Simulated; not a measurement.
# COH4, B3LYP: a self-consistent calculation at fixed positions

Program: an electronic-structure code (development build), plane waves with its own PAW datasets. The system is an isolated atom, molecule or cluster in a periodic box.

## Input

Lengths are in Å, energies in eV and positions fractional. Keys for the starting density, mixing and convergence are left out.

```yaml
crystal:
  lattice:
    - [11.291346, 0.0, 0.0]
    - [0.0, 11.380892, 0.0]
    - [0.0, 0.0, 10.850538]
  atoms:
    - { symbol: C, position: [0.517380517, 0.51779707, 0.496254086], spin: 0.5 }
    - { symbol: O, position: [0.442756935, 0.46907189, 0.591671327], spin: 0.5 }
    - { symbol: H, position: [0.594430982, 0.459464051, 0.48909099] }
    - { symbol: H, position: [0.474292677, 0.517593224, 0.408328673] }
    - { symbol: H, position: [0.545583026, 0.60134523, 0.523871132] }
    - { symbol: H, position: [0.405569018, 0.39865477, 0.553060255] }
kpoints:
  mp_grid: { grid: [1, 1, 1], shift: [0, 0, 0] }
magnetization:
  spin_polarized: true
scf:
  occupations: { method: fermi_dirac, width: 0.0217 }
hamiltonian:
  pseudopotentials: { kind: paw }
  xc: b3lyp
basis:
  ecutwfc: 420
total_charge: -1
```

## Result

- Free energy: -887.0173 eV per cell, -147.8362 eV per atom (its zero depends on the PAW datasets)
- Valence electrons: 15
- k-points at the start of the run: 1
- Spin: collinear, with every site's spin moment under 0.01 μB

Electrons near each atom are the smooth valence density's integral over a sphere (radii in Å: C 1.06, O 0.95, H 0.66). The spheres may overlap, only waves up to 11 Å⁻¹ are summed, and the values aren't ionic charges.

| Atom | Electrons |
|---|---|
| C 1 | 4.76 |
| O 2 | 5.92 |
| H 3 | 0.89 |
| H 4 | 0.92 |
| H 5 | 0.94 |
| H 6 | 0.99 |

Long-wave Fourier components of the smooth valence density, as its integral over the cell times exp(-iG·r), in electrons:

| h k l | d, Å | Re | Im |
|---|---|---|---|
| 0 1 0 | 11.381 | -13.0 | -0.96 |
| 1 0 0 | 11.291 | -12.9 | -1.62 |
| 0 0 1 | 10.851 | -12.5 | 2.98 |
| 1 1 0 | 8.016 | 11.3 | 2.14 |
| 1 -1 0 | 8.016 | 12.7 | 0.83 |
| 0 1 1 | 7.853 | 12.2 | -2.27 |
| 0 1 -1 | 7.853 | 10.8 | 3.54 |
| 1 0 1 | 7.824 | 12.5 | -1.63 |
| 1 0 -1 | 7.824 | 10.1 | 3.94 |
| 1 1 1 | 6.447 | -11.8 | 0.79 |
| 1 1 -1 | 6.447 | -8.08 | -3.80 |
| 1 -1 1 | 6.447 | -11.6 | 2.31 |
| 1 -1 -1 | 6.447 | -10.6 | -3.56 |
| 0 2 0 | 5.690 | 10.7 | 1.47 |

This state isn't known to be the ground state.
